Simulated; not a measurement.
# Cu4Bi4S8, PBE: a self-consistent calculation at fixed positions

Program: an electronic-structure code (development build), plane waves with its own PAW datasets. The cell is strained, with displaced atoms. It was generated, and needn't be a real material.

## Input

Lengths are in Å, energies in eV and positions fractional. Keys for the starting density, mixing and convergence are left out.

```yaml
crystal:
  lattice:
    - [6.236124, 0.095253, 0.163157]
    - [0.060735, 3.89279, -0.044537]
    - [0.38696, -0.165662, 14.87164]
  atoms:
    - { symbol: Cu, position: [0.740976, 0.753871, 0.171066] }
    - { symbol: Cu, position: [0.752165, 0.236753, 0.674153] }
    - { symbol: Cu, position: [0.250576, 0.758316, 0.327169] }
    - { symbol: Cu, position: [0.251431, 0.239819, 0.826791] }
    - { symbol: Bi, position: [0.255076, 0.244519, 0.051965] }
    - { symbol: Bi, position: [0.268422, 0.742576, 0.56267] }
    - { symbol: Bi, position: [0.707363, 0.252208, 0.438796] }
    - { symbol: Bi, position: [0.761976, 0.739144, 0.93559] }
    - { symbol: S, position: [0.651069, 0.246541, 0.106664] }
    - { symbol: S, position: [0.851294, 0.758828, 0.595017] }
    - { symbol: S, position: [0.133274, 0.269501, 0.402821] }
    - { symbol: S, position: [0.362579, 0.746345, 0.895333] }
    - { symbol: S, position: [0.110861, 0.716259, 0.17909] }
    - { symbol: S, position: [0.381304, 0.243444, 0.679537] }
    - { symbol: S, position: [0.629031, 0.762841, 0.322071] }
    - { symbol: S, position: [0.879101, 0.238542, 0.816619] }
kpoints:
  mp_grid: { grid: [3, 5, 2], shift: [0.0, 0.5, 0.0] }
magnetization:
  spin_polarized: false
scf:
  occupations: { method: fermi_dirac }
  lower_state_search: "off"
hamiltonian:
  pseudopotentials: { kind: paw }
  xc: pbe
basis:
  ecutwfc: 420
```

## Result

- Free energy: -83307.4365 eV per cell, -5206.7148 eV per atom (its zero depends on the PAW datasets)
- Energy extrapolated to zero smearing: -83307.4158 eV per cell
- Valence electrons: 184
- k-points at the start of the run: 16
- Spin: not polarised

Electrons near each atom are the smooth valence density's integral over a sphere (radii in Å: Cu 1.40, Bi 1.40, S 1.32). The spheres may overlap, only waves up to 11 Å⁻¹ are summed, and the values aren't ionic charges.

| Atom | Electrons |
|---|---|
| Cu 1 | 18.78 |
| Cu 2 | 18.70 |
| Cu 3 | 18.56 |
| Cu 4 | 18.69 |
| Bi 5 | 12.64 |
| Bi 6 | 12.65 |
| Bi 7 | 12.67 |
| Bi 8 | 12.68 |
| S 9 | 5.37 |
| S 10 | 5.35 |
| S 11 | 5.30 |
| S 12 | 5.37 |
| S 13 | 5.26 |
| S 14 | 5.34 |
| S 15 | 5.35 |
| S 16 | 5.33 |

Long-wave Fourier components of the smooth valence density, as the integral over the cell of the density times exp(-iG·r), in electrons:

| h k l | d, Å | Re | Im |
|---|---|---|---|
| 0 0 1 | 14.853 | -0.08 | 1.32 |
| 0 0 2 | 7.427 | -9.81 | 1.11 |
| 1 0 0 | 6.227 | -4.64 | 0.57 |
| 1 0 1 | 5.854 | 1.22 | 1.38 |
| 1 0 -1 | 5.638 | -0.49 | -1.31 |
| 0 0 3 | 4.951 | -0.16 | -0.17 |
| 1 0 2 | 4.901 | 27.4 | -1.23 |
| 1 0 -2 | 4.653 | -31.3 | -1.29 |
| 1 0 3 | 3.979 | -3.69 | -0.82 |
| 0 1 0 | 3.891 | 2.35 | -0.05 |
| 0 1 -1 | 3.786 | -46.7 | -1.75 |
| 1 0 -3 | 3.780 | -5.55 | -3.96 |
| 0 1 1 | 3.742 | 46.0 | 1.39 |
| 0 0 4 | 3.713 | -34.6 | 0.18 |

This state isn't known to be the ground state.
